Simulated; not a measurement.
# SmAu2Si2, PBE: a self-consistent calculation at fixed positions

Program: an electronic-structure code (development build), plane waves with its own PAW datasets. The cell is a known structure type with other elements put in, then strained and with its atoms displaced. It was generated, and needn't be a real material.

## Input

Lengths are in Å, energies in eV and positions fractional. Keys for the starting density, mixing and convergence are left out.

```yaml
crystal:
  lattice:
    - [-0.042117, 4.312464, 0.001146]
    - [4.313958, -0.042117, 0.00992]
    - [2.124025, 2.133799, -5.19314]
  atoms:
    - { symbol: Sm, position: [0.993795, 0.002264, 0.993996] }
    - { symbol: Au, position: [0.746622, 0.252491, 0.512303] }
    - { symbol: Au, position: [0.24947, 0.752361, 0.483822] }
    - { symbol: Si, position: [0.341218, 0.335148, 0.334135] }
    - { symbol: Si, position: [0.667698, 0.66235, 0.677399] }
kpoints:
  mp_grid: { grid: [5, 5, 4], shift: [0.0, 0.0, 0.0] }
magnetization:
  spin_polarized: false
scf:
  occupations: { method: fermi_dirac }
  lower_state_search: "off"
hamiltonian:
  pseudopotentials: { kind: paw }
  xc: pbe
basis:
  ecutwfc: 420
```

## Result

- Free energy: -35810.5483 eV per cell, -7162.1097 eV per atom (its zero depends on the PAW datasets)
- Energy extrapolated to zero smearing: -35810.1213 eV per cell
- Valence electrons: 62
- k-points at the start of the run: 51
- Spin: not polarised

Electrons near each atom are the smooth valence density's integral over a sphere (radii in Å: Sm 1.40, Au 1.40, Si 1.40). The spheres may overlap, only waves up to 11 Å⁻¹ are summed, and the values aren't ionic charges.

| Atom | Electrons |
|---|---|
| Sm 1 | 13.64 |
| Au 2 | 18.39 |
| Au 3 | 18.40 |
| Si 4 | 4.04 |
| Si 5 | 3.93 |

Long-wave Fourier components of the smooth valence density, as its integral over the cell times exp(-iG·r), in electrons:

| h k l | d, Å | Re | Im |
|---|---|---|---|
| 0 0 1 | 5.199 | -21.6 | 0.18 |
| 0 1 0 | 3.991 | 8.83 | -0.17 |
| 1 0 0 | 3.984 | 8.55 | 0.48 |
| 1 0 1 | 3.982 | 6.54 | 0.92 |
| 0 1 1 | 3.978 | 11.4 | 0.31 |
| 1 -1 0 | 3.080 | -12.8 | -0.28 |
| 1 1 1 | 3.020 | -12.6 | 0.19 |
| 0 1 -1 | 2.708 | 7.37 | -0.28 |
| 1 0 -1 | 2.702 | 11.3 | 0.02 |
| 1 0 2 | 2.700 | 12.7 | 0.86 |
| 0 1 2 | 2.696 | 5.41 | 0.34 |
| 1 -1 1 | 2.653 | 27.5 | 1.57 |
| 1 -1 -1 | 2.646 | 27.5 | 0.44 |
| 1 1 0 | 2.616 | 27.2 | 0.15 |

This state isn't known to be the ground state.
